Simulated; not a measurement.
# SeSr2H6, r2SCAN0: a self-consistent calculation at fixed positions

Program: an electronic-structure code (development build), plane waves with its own PAW datasets. The cell is a known structure type with other elements put in, at an estimated volume. It was generated, and needn't be a real material.

## Input

Lengths are in Å, energies in eV and positions fractional. Keys for the starting density, mixing and convergence are left out.

```yaml
crystal:
  lattice:
    - [0.0, 3.958156, 3.958156]
    - [3.958156, 0.0, 3.958156]
    - [3.958156, 3.958156, 0.0]
  atoms:
    - { symbol: Se, position: [0.0, 0.0, 0.0] }
    - { symbol: Sr, position: [0.25, 0.25, 0.25] }
    - { symbol: Sr, position: [0.75, 0.75, 0.75] }
    - { symbol: H, position: [0.777, 0.223, 0.223] }
    - { symbol: H, position: [0.223, 0.777, 0.223] }
    - { symbol: H, position: [0.223, 0.777, 0.777] }
    - { symbol: H, position: [0.777, 0.223, 0.777] }
    - { symbol: H, position: [0.223, 0.223, 0.777] }
    - { symbol: H, position: [0.777, 0.777, 0.223] }
kpoints:
  mp_grid: { grid: [2, 2, 2], shift: [0, 0, 0] }
magnetization:
  spin_polarized: false
scf:
  occupations: { method: fermi_dirac, width: 0.0883 }
hamiltonian:
  pseudopotentials: { kind: paw }
  xc: r2scan0
basis:
  ecutwfc: 500
```

## Result

The hybrid ran on the mesh above. Its free energy and density were then corrected to a 4×4×4 mesh, by adding the change that an r2SCAN run showed between the two meshes.

- Free energy: -12679.6532 eV per cell, -1408.8504 eV per atom (its zero depends on the PAW datasets)
- Valence electrons: 42
- k-points at the start of the run: 3
- Spin: not polarised

Electrons near each atom are the smooth valence density's integral over a sphere (radii in Å: Se 1.40, Sr 1.40, H 0.66). The spheres may overlap, only waves up to 11 Å⁻¹ are summed, and the values aren't ionic charges.

| Atom | Electrons |
|---|---|
| Se 1 | 15.37 |
| Sr 2 | 8.00 |
| Sr 3 | 8.00 |
| H 4 | 0.64 |
| H 5 | 0.64 |
| H 6 | 0.64 |
| H 7 | 0.64 |
| H 8 | 0.64 |
| H 9 | 0.64 |

Long-wave Fourier components of the smooth valence density, as its integral over the cell times exp(-iG·r), in electrons:

| h k l | d, Å | Re | Im |
|---|---|---|---|
| 0 0 1 | 4.571 | 13.9 | 0.00 |
| 0 1 0 | 4.571 | 13.9 | 0.00 |
| 1 0 0 | 4.571 | 13.9 | 0.00 |
| 1 1 1 | 4.571 | 13.9 | 0.00 |
| 0 1 1 | 3.958 | 2.34 | 0.00 |
| 1 0 1 | 3.958 | 2.34 | 0.00 |
| 1 1 0 | 3.958 | 2.34 | 0.00 |
| 0 1 -1 | 2.799 | 17.6 | 0.00 |
| 1 0 -1 | 2.799 | 17.6 | 0.00 |
| 1 1 2 | 2.799 | 17.6 | 0.00 |
| 1 2 1 | 2.799 | 17.6 | 0.00 |
| 1 -1 0 | 2.799 | 17.6 | 0.00 |
| 2 1 1 | 2.799 | 17.6 | 0.00 |
| 0 1 2 | 2.387 | 8.99 | 0.00 |

This state isn't known to be the ground state.
